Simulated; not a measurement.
# Tl2Sn2Na2B2F8, a composed functional: a self-consistent calculation at fixed positions

Program: an electronic-structure code (development build), plane waves with its own PAW datasets. The cell is a stack of two films. It was generated, and needn't be a real material.

## Input

Lengths are in Å, energies in eV and positions fractional. Keys for the starting density, mixing and convergence are left out.

```yaml
crystal:
  lattice:
    - [7.204616, 0.042924, 0.009471]
    - [0.027585, 4.474782, -0.013607]
    - [0.011838, -0.026465, 8.894406]
  atoms:
    - { symbol: Tl, position: [0.705052, 0.175868, 0.303637] }
    - { symbol: Sn, position: [0.951323, 0.690796, 0.117924] }
    - { symbol: Sn, position: [0.445723, 0.683203, 0.084706] }
    - { symbol: Tl, position: [0.214023, 0.186645, 0.312613] }
    - { symbol: Na, position: [0.187936, 0.044554, 0.615889] }
    - { symbol: Na, position: [0.703585, 0.799474, 0.761862] }
    - { symbol: B, position: [0.158684, 0.612503, 0.842751] }
    - { symbol: B, position: [0.701735, 0.249971, 0.501875] }
    - { symbol: F, position: [0.365985, 0.767268, 0.777523] }
    - { symbol: F, position: [0.854291, 0.071844, 0.566961] }
    - { symbol: F, position: [0.499033, 0.107316, 0.566271] }
    - { symbol: F, position: [0.026155, 0.764298, 0.803074] }
    - { symbol: F, position: [0.192736, 0.56338, 0.465431] }
    - { symbol: F, position: [0.714742, 0.281807, 0.876877] }
    - { symbol: F, position: [0.695178, 0.494466, 0.501787] }
    - { symbol: F, position: [0.190871, 0.315047, 0.858542] }
kpoints:
  mp_grid: { grid: [3, 4, 2], shift: [0.0, 0.0, 0.0] }
magnetization:
  spin_polarized: false
scf:
  occupations: { method: fermi_dirac }
  lower_state_search: "off"
hamiltonian:
  pseudopotentials: { kind: paw }
  xc:
    exchange: { pbe: { weight: 1.0, kappa: 0.711, mu: 0.2285 } }
    correlation: pbesol
basis:
  ecutwfc: 420
```

## Result

- Free energy: -44790.4250 eV per cell, -2799.4016 eV per atom (its zero depends on the PAW datasets)
- Energy extrapolated to zero smearing: -44790.3541 eV per cell
- Valence electrons: 134
- k-points at the start of the run: 14
- Spin: not polarised

Electrons near each atom are the smooth valence density's integral over a sphere (radii in Å: Tl 1.40, Sn 1.40, Na 1.40, B 1.15, F 0.96). The spheres may overlap, only waves up to 11 Å⁻¹ are summed, and the values aren't ionic charges.

| Atom | Electrons |
|---|---|
| Tl 1 | 11.68 |
| Sn 2 | 12.06 |
| Sn 3 | 11.98 |
| Tl 4 | 11.27 |
| Na 5 | 8.34 |
| Na 6 | 8.25 |
| B 7 | 5.48 |
| B 8 | 6.79 |
| F 9 | 6.67 |
| F 10 | 6.79 |
| F 11 | 6.69 |
| F 12 | 6.94 |
| F 13 | 6.67 |
| F 14 | 6.62 |
| F 15 | 7.09 |
| F 16 | 6.81 |

Long-wave Fourier components of the smooth valence density, as its integral over the cell times exp(-iG·r), in electrons:

| h k l | d, Å | Re | Im |
|---|---|---|---|
| 0 0 1 | 8.894 | -8.01 | 6.17 |
| 1 0 0 | 7.204 | 1.28 | -0.45 |
| 1 0 1 | 5.606 | 3.50 | -2.02 |
| 1 0 -1 | 5.591 | 0.14 | -2.40 |
| 0 1 0 | 4.474 | 4.14 | 2.57 |
| 0 0 2 | 4.447 | -4.95 | -0.15 |
| 0 1 -1 | 4.007 | -4.04 | 16.3 |
| 0 1 1 | 3.987 | -24.9 | 30.7 |
| 1 1 0 | 3.822 | 4.20 | 5.11 |
| 1 0 2 | 3.789 | -2.52 | 4.56 |
| 1 -1 0 | 3.780 | -5.25 | -1.46 |
| 1 0 -2 | 3.780 | -6.30 | 0.26 |
| 2 0 0 | 3.602 | -21.7 | -12.2 |
| 1 1 -1 | 3.516 | -4.98 | 0.29 |

This state isn't known to be the ground state.
